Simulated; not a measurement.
# Cr2Sb2, r2SCAN +U: a self-consistent calculation at fixed positions

Program: an electronic-structure code (development build), plane waves with its own PAW datasets. The cell is a known structure type with other elements put in, at an estimated volume. It was generated, and needn't be a real material.

## Input

Lengths are in Å, energies in eV and positions fractional. Keys for the starting density, mixing and convergence are left out.

```yaml
crystal:
  lattice:
    - [5.53804421, 2.7690221, 2.7690221]
    - [2.7690221, 5.53804421, 2.7690221]
    - [2.7690221, 2.7690221, 5.53804421]
  atoms:
    - { symbol: Cr, position: [0.0, 0.0, 0.0], spin: 3.0 }
    - { symbol: Cr, position: [0.5, 0.5, 0.5], spin: -3.0 }
    - { symbol: Sb, position: [0.25, 0.25, 0.25] }
    - { symbol: Sb, position: [0.75, 0.75, 0.75] }
kpoints:
  mp_grid: { grid: [5, 5, 5], shift: [0.0, 0.0, 0.0] }
magnetization:
  spin_polarized: true
scf:
  occupations: { method: gaussian, width: 0.0362 }
hamiltonian:
  pseudopotentials: { kind: paw }
  xc: r2scan
  hubbard:
    projectors: all-electron-ortho-atomic
    sites: [{ species: Cr, l: d, u_eff: 3.21 }]
basis:
  ecutwfc: 500
```

## Result

- Free energy: -19760.5552 eV per cell, -4940.1388 eV per atom (its zero depends on the PAW datasets)
- Energy extrapolated to zero smearing: -19760.5541 eV per cell
- Valence electrons: 58
- k-points at the start of the run: 19
- Spin: collinear
- Total spin moment of the cell: about 0.0 μB

Electrons near each atom are the smooth valence density's integral over a sphere (radii in Å: Cr 1.40, Sb 1.40). The spheres may overlap, only waves up to 11 Å⁻¹ are summed, and the values aren't ionic charges. The spin moments are the program's own, from other spheres that don't overlap.

| Atom | Electrons | Spin moment, μB |
|---|---|---|
| Cr 1 | 13.13 | 3.89 |
| Cr 2 | 13.13 | -3.89 |
| Sb 3 | 13.29 | 0.00 |
| Sb 4 | 13.29 | 0.00 |

Long-wave Fourier components of the smooth valence density, as the integral over the cell of the density times exp(-iG·r), in electrons:

| h k l | d, Å | Re | Im |
|---|---|---|---|
| 0 1 1 | 3.197 | 0.81 | 0.00 |
| 1 0 1 | 3.197 | 0.81 | 0.00 |
| 1 1 0 | 3.197 | 0.81 | 0.00 |
| 2 2 2 | 3.197 | 0.85 | 0.00 |
| 1 1 2 | 2.769 | 34.3 | 0.00 |
| 1 2 1 | 2.769 | 34.3 | 0.00 |
| 2 1 1 | 2.769 | 34.3 | 0.00 |
| 1 0 -1 | 1.958 | 24.4 | 0.00 |
| 1 -1 0 | 1.958 | 24.4 | 0.00 |
| 0 1 -1 | 1.958 | 24.4 | 0.00 |
| 2 3 3 | 1.958 | 24.5 | 0.00 |
| 3 2 3 | 1.958 | 24.5 | 0.00 |
| 3 3 2 | 1.958 | 24.5 | 0.00 |
| 0 0 2 | 1.670 | 1.58 | 0.00 |

This state isn't known to be the ground state.
